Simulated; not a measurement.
# Pt3Eu, PBE: a self-consistent calculation at fixed positions

Program: an electronic-structure code (development build), plane waves with its own PAW datasets. The cell is a known structure type with other elements put in, then strained and with its atoms displaced. It was generated, and needn't be a real material.

## Input

Lengths are in Å, energies in eV and positions fractional. Keys for the starting density, mixing and convergence are left out.

```yaml
crystal:
  lattice:
    - [4.456164, -0.05632, -0.161458]
    - [-0.05632, 4.383568, 0.014754]
    - [-0.161458, 0.014754, 4.463957]
  atoms:
    - { symbol: Pt, position: [0.02596, 0.473738, 0.492385] }
    - { symbol: Pt, position: [0.503913, 0.012007, 0.514735] }
    - { symbol: Pt, position: [0.508639, 0.471724, 0.007507] }
    - { symbol: Eu, position: [0.981297, 0.031624, 0.00632] }
kpoints:
  mp_grid: { grid: [4, 4, 4], shift: [0.5, 0.0, 0.5] }
magnetization:
  spin_polarized: false
scf:
  occupations: { method: fermi_dirac }
  lower_state_search: "off"
hamiltonian:
  pseudopotentials: { kind: paw }
  xc: pbe
basis:
  ecutwfc: 420
```

## Result

- Free energy: -46330.8815 eV per cell, -11582.7204 eV per atom (its zero depends on the PAW datasets)
- Energy extrapolated to zero smearing: -46330.4076 eV per cell
- Valence electrons: 71
- k-points at the start of the run: 32
- Spin: not polarised

Electrons near each atom are the smooth valence density's integral over a sphere (radii in Å: Pt 1.40, Eu 1.40). The spheres may overlap, only waves up to 11 Å⁻¹ are summed, and the values aren't ionic charges.

| Atom | Electrons |
|---|---|
| Pt 1 | 16.72 |
| Pt 2 | 16.70 |
| Pt 3 | 16.73 |
| Eu 4 | 14.74 |

Long-wave Fourier components of the smooth valence density, as its integral over the cell times exp(-iG·r), in electrons:

| h k l | d, Å | Re | Im |
|---|---|---|---|
| 0 0 1 | 4.455 | -1.51 | -0.54 |
| 1 0 0 | 4.446 | -1.81 | 0.32 |
| 0 1 0 | 4.383 | -1.43 | -8.37 |
| 1 0 -1 | 3.267 | -1.29 | 4.96 |
| 1 -1 0 | 3.161 | -1.53 | 3.62 |
| 0 1 1 | 3.132 | -1.63 | 0.43 |
| 0 1 -1 | 3.116 | -1.25 | -2.99 |
| 1 1 0 | 3.083 | -1.39 | 1.63 |
| 1 0 1 | 3.039 | -1.32 | 1.83 |
| 1 -1 -1 | 2.648 | 35.5 | -0.95 |
| 1 1 -1 | 2.592 | 35.9 | 0.75 |
| 1 -1 1 | 2.514 | 33.8 | -3.15 |
| 1 1 1 | 2.482 | 34.0 | -1.51 |
| 0 0 2 | 2.228 | 29.4 | -1.94 |

This state isn't known to be the ground state.
